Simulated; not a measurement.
# Cd2K2Ge2, revPBE with spin-orbit coupling: a self-consistent calculation at fixed positions

Program: an electronic-structure code (development build), plane waves with its own PAW datasets. The cell is a known structure type with other elements put in, at an estimated volume. It was generated, and needn't be a real material.

## Input

Lengths are in Å, energies in eV and positions fractional. Keys for the starting density, mixing and convergence are left out.

```yaml
crystal:
  lattice:
    - [4.805338, 0.0, 0.0]
    - [0.0, 4.805338, 0.0]
    - [0.0, 0.0, 8.212759]
  atoms:
    - { symbol: Cd, position: [0.0, 0.0, 0.0] }
    - { symbol: Cd, position: [0.5, 0.5, 0.0] }
    - { symbol: K, position: [0.5, 0.0, 0.6665] }
    - { symbol: K, position: [0.0, 0.5, 0.3335] }
    - { symbol: Ge, position: [0.5, 0.0, 0.2056] }
    - { symbol: Ge, position: [0.0, 0.5, 0.7944] }
kpoints:
  mp_grid: { grid: [4, 4, 3], shift: [0.5, 0.5, 0.0] }
magnetization:
  noncollinear: true
  spin_orbit: true
scf:
  occupations: { method: fermi_dirac }
hamiltonian:
  pseudopotentials: { kind: paw_fr }
  xc: revpbe
basis:
  ecutwfc: 420
```

## Result

- Free energy: -28206.4663 eV per cell, -4701.0777 eV per atom (its zero depends on the PAW datasets)
- Energy extrapolated to zero smearing: -28206.3827 eV per cell
- Valence electrons: 86
- k-points at the start of the run: 6
- Spin: spinor wavefunctions, with every site's spin moment under 0.01 μB

Electrons near each atom are the smooth valence density's integral over a sphere (radii in Å: Cd 1.40, K 1.40, Ge 1.40). The spheres may overlap, only waves up to 11 Å⁻¹ are summed, and the values aren't ionic charges.

| Atom | Electrons |
|---|---|
| Cd 1 | 18.64 |
| Cd 2 | 18.64 |
| K 3 | 7.86 |
| K 4 | 7.86 |
| Ge 5 | 12.69 |
| Ge 6 | 12.69 |

Long-wave Fourier components of the smooth valence density, as its integral over the cell times exp(-iG·r), in electrons:

| h k l | d, Å | Re | Im |
|---|---|---|---|
| 0 0 1 | 8.213 | 36.9 | 0.00 |
| 0 1 1 | 4.147 | 0.00 | -10.8 |
| 0 1 -1 | 4.147 | 0.00 | 10.8 |
| 1 0 1 | 4.147 | 0.00 | 10.8 |
| 1 0 -1 | 4.147 | 0.00 | -10.8 |
| 0 0 2 | 4.106 | 6.28 | 0.00 |
| 1 1 0 | 3.398 | -2.80 | 0.00 |
| 1 -1 0 | 3.398 | -2.80 | 0.00 |
| 1 1 1 | 3.140 | 27.6 | 0.00 |
| 1 1 -1 | 3.140 | 27.6 | 0.00 |
| 1 -1 1 | 3.140 | 27.6 | 0.00 |
| 1 -1 -1 | 3.140 | 27.6 | 0.00 |
| 0 1 2 | 3.122 | 0.00 | -19.4 |
| 0 1 -2 | 3.122 | 0.00 | 19.4 |

This state isn't known to be the ground state.
